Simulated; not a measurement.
# K2OsCl6, PBEsol: a self-consistent calculation at fixed positions

Program: an electronic-structure code (development build), plane waves with its own PAW datasets. The cell is strained, with displaced atoms. It was generated, and needn't be a real material.

## Input

Lengths are in Å, energies in eV and positions fractional. Keys for the starting density, mixing and convergence are left out.

```yaml
crystal:
  lattice:
    - [-0.146748, 4.868069, 4.942071]
    - [4.888007, -0.145768, 4.941092]
    - [4.75221, 4.731293, -0.009971]
  atoms:
    - { symbol: K, position: [0.260135, 0.254777, 0.264919] }
    - { symbol: K, position: [0.747816, 0.726722, 0.780026] }
    - { symbol: Os, position: [0.992993, 0.010108, 0.025218] }
    - { symbol: Cl, position: [0.752147, 0.23621, 0.255557] }
    - { symbol: Cl, position: [0.239373, 0.760467, 0.23625] }
    - { symbol: Cl, position: [0.250769, 0.756893, 0.752229] }
    - { symbol: Cl, position: [0.771021, 0.260818, 0.748518] }
    - { symbol: Cl, position: [0.216867, 0.245389, 0.770201] }
    - { symbol: Cl, position: [0.764042, 0.741082, 0.25395] }
kpoints:
  mp_grid: { grid: [3, 3, 3], shift: [0.0, 0.5, 0.0] }
magnetization:
  spin_polarized: false
scf:
  occupations: { method: fermi_dirac }
  lower_state_search: "off"
hamiltonian:
  pseudopotentials: { kind: paw }
  xc: pbesol
basis:
  ecutwfc: 420
```

## Result

- Free energy: -20657.7123 eV per cell, -2295.3014 eV per atom (its zero depends on the PAW datasets)
- Energy extrapolated to zero smearing: -20657.5637 eV per cell
- Valence electrons: 76
- k-points at the start of the run: 14
- Spin: not polarised

Electrons near each atom are the smooth valence density's integral over a sphere (radii in Å: K 1.40, Os 1.40, Cl 1.28). The spheres may overlap, only waves up to 11 Å⁻¹ are summed, and the values aren't ionic charges.

| Atom | Electrons |
|---|---|
| K 1 | 7.79 |
| K 2 | 7.79 |
| Os 3 | 14.88 |
| Cl 4 | 6.28 |
| Cl 5 | 6.27 |
| Cl 6 | 6.15 |
| Cl 7 | 6.19 |
| Cl 8 | 6.26 |
| Cl 9 | 6.17 |

Long-wave Fourier components of the smooth valence density, as the integral over the cell of the density times exp(-iG·r), in electrons:

| h k l | d, Å | Re | Im |
|---|---|---|---|
| 1 0 0 | 5.772 | 15.7 | 0.66 |
| 0 1 0 | 5.770 | 12.6 | -0.84 |
| 0 0 1 | 5.558 | 14.6 | -2.09 |
| 1 1 1 | 5.543 | 17.3 | -2.35 |
| 1 1 0 | 4.947 | 9.81 | -2.76 |
| 0 1 1 | 4.887 | 9.33 | -2.18 |
| 1 0 1 | 4.867 | 9.75 | 0.14 |
| 1 -1 0 | 3.553 | 13.1 | 0.28 |
| 1 0 -1 | 3.481 | 12.9 | 1.49 |
| 1 2 1 | 3.473 | 12.5 | -4.67 |
| 0 1 -1 | 3.472 | 12.8 | 3.56 |
| 2 1 1 | 3.466 | 13.3 | -3.06 |
| 1 1 2 | 3.353 | 12.0 | -6.12 |
| 1 -1 -1 | 2.998 | 10.1 | 2.52 |

This state isn't known to be the ground state.
